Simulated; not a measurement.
# HoCl2Rb, PBE: a self-consistent calculation at fixed positions

Program: an electronic-structure code (development build), plane waves with its own PAW datasets. The cell is a known structure type with other elements put in, then strained and with its atoms displaced. It was generated, and needn't be a real material.

## Input

Lengths are in Å, energies in eV and positions fractional. Keys for the starting density, mixing and convergence are left out.

```yaml
crystal:
  lattice:
    - [2.089694, 3.616434, -9.4e-05]
    - [-2.088698, 3.615859, 0.000309]
    - [-0.001091, -2.41053, 7.875111]
  atoms:
    - { symbol: Ho, position: [0.550229, 0.457741, 0.527313] }
    - { symbol: Cl, position: [0.266582, 0.150235, 0.703491] }
    - { symbol: Cl, position: [0.764336, 0.790971, 0.278682] }
    - { symbol: Rb, position: [0.980074, 0.035051, 0.015034] }
kpoints:
  mp_grid: { grid: [5, 5, 3], shift: [0.0, 0.0, 0.0] }
magnetization:
  spin_polarized: false
scf:
  occupations: { method: fermi_dirac }
  lower_state_search: "off"
hamiltonian:
  pseudopotentials: { kind: paw }
  xc: pbe
basis:
  ecutwfc: 420
```

## Result

- Free energy: -16749.6451 eV per cell, -4187.4113 eV per atom (its zero depends on the PAW datasets)
- Energy extrapolated to zero smearing: -16749.3019 eV per cell
- Valence electrons: 44
- k-points at the start of the run: 38
- Spin: not polarised

Electrons near each atom are the smooth valence density's integral over a sphere (radii in Å: Ho 1.40, Cl 1.28, Rb 1.40). The spheres may overlap, only waves up to 11 Å⁻¹ are summed, and the values aren't ionic charges.

| Atom | Electrons |
|---|---|
| Ho 1 | 19.01 |
| Cl 2 | 6.27 |
| Cl 3 | 6.22 |
| Rb 4 | 7.48 |

Long-wave Fourier components of the smooth valence density, as its integral over the cell times exp(-iG·r), in electrons:

| h k l | d, Å | Re | Im |
|---|---|---|---|
| 0 0 1 | 7.875 | -14.3 | 2.40 |
| 0 0 2 | 3.938 | 12.0 | -7.38 |
| 1 0 0 | 3.577 | -9.45 | 5.41 |
| 0 1 0 | 3.576 | -6.02 | -4.35 |
| 1 1 -1 | 3.575 | -11.7 | -1.96 |
| 1 0 -1 | 3.460 | 11.5 | 0.18 |
| 0 1 -1 | 3.459 | 10.2 | 4.67 |
| 1 1 0 | 3.458 | 12.2 | -1.89 |
| 1 0 1 | 3.085 | 23.8 | -6.70 |
| 0 1 1 | 3.085 | 23.5 | 1.31 |
| 1 1 -2 | 3.084 | 25.0 | 4.26 |
| 1 0 -2 | 2.873 | -6.60 | 0.22 |
| 0 1 -2 | 2.872 | -6.85 | -7.75 |
| 1 1 1 | 2.872 | -5.06 | 2.78 |

This state isn't known to be the ground state.
